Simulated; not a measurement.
# Zn2Sc2, a composed functional: a self-consistent calculation at fixed positions

Program: an electronic-structure code (development build), plane waves with its own PAW datasets. The cell is strained, with displaced atoms. It was generated, and needn't be a real material.

## Input

Lengths are in Å, energies in eV and positions fractional. Keys for the starting density, mixing and convergence are left out.

```yaml
crystal:
  lattice:
    - [6.560571, -0.010397, -0.04437]
    - [-0.005199, 3.328786, -0.048446]
    - [-0.022185, -0.048446, 3.316041]
  atoms:
    - { symbol: Zn, position: [0.26731, 0.50418, 0.503373] }
    - { symbol: Zn, position: [0.751639, 0.479647, 0.515956] }
    - { symbol: Sc, position: [0.000509, 0.998881, 0.999748] }
    - { symbol: Sc, position: [0.517652, 0.035031, 0.033022] }
kpoints:
  mp_grid: { grid: [2, 4, 4], shift: [0, 0, 0] }
magnetization:
  spin_polarized: false
scf:
  occupations: { method: fermi_dirac }
hamiltonian:
  pseudopotentials: { kind: paw }
  xc: { exchange: pbesol, correlation: pbesol, exx: { coeff: 0.133 } }
basis:
  ecutwfc: 420
```

## Result

The hybrid ran on the mesh above. Its free energy and density were then corrected to a 3×5×5 mesh, by adding the change that a PBEsol run showed between the two meshes.

- Free energy: -10805.2121 eV per cell, -2701.3030 eV per atom (its zero depends on the PAW datasets)
- Valence electrons: 46
- k-points at the start of the run: 20
- Spin: not polarised

Electrons near each atom are the smooth valence density's integral over a sphere (radii in Å: Zn 1.40, Sc 1.40). The spheres may overlap, only waves up to 11 Å⁻¹ are summed, and the values aren't ionic charges.

| Atom | Electrons |
|---|---|
| Zn 1 | 11.35 |
| Zn 2 | 11.45 |
| Sc 3 | 9.46 |
| Sc 4 | 9.54 |

Long-wave Fourier components of the smooth valence density, as its integral over the cell times exp(-iG·r), in electrons:

| h k l | d, Å | Re | Im |
|---|---|---|---|
| 1 0 0 | 6.560 | -1.04 | 1.10 |
| 0 1 0 | 3.328 | -4.37 | -2.38 |
| 0 0 1 | 3.315 | -4.40 | -0.32 |
| 2 0 0 | 3.280 | -4.28 | 0.58 |
| 1 0 -1 | 2.975 | 1.53 | -0.62 |
| 1 -1 0 | 2.972 | -0.45 | -0.69 |
| 1 1 0 | 2.964 | 2.46 | 2.02 |
| 1 0 1 | 2.942 | 0.47 | 1.90 |
| 0 1 -1 | 2.384 | 24.3 | 1.58 |
| 2 0 -1 | 2.347 | 24.1 | -0.94 |
| 2 -1 0 | 2.340 | 23.9 | -2.50 |
| 2 1 0 | 2.332 | 23.3 | -3.05 |
| 2 0 1 | 2.316 | 23.2 | -4.58 |
| 0 1 1 | 2.315 | 23.5 | -2.08 |

This state isn't known to be the ground state.
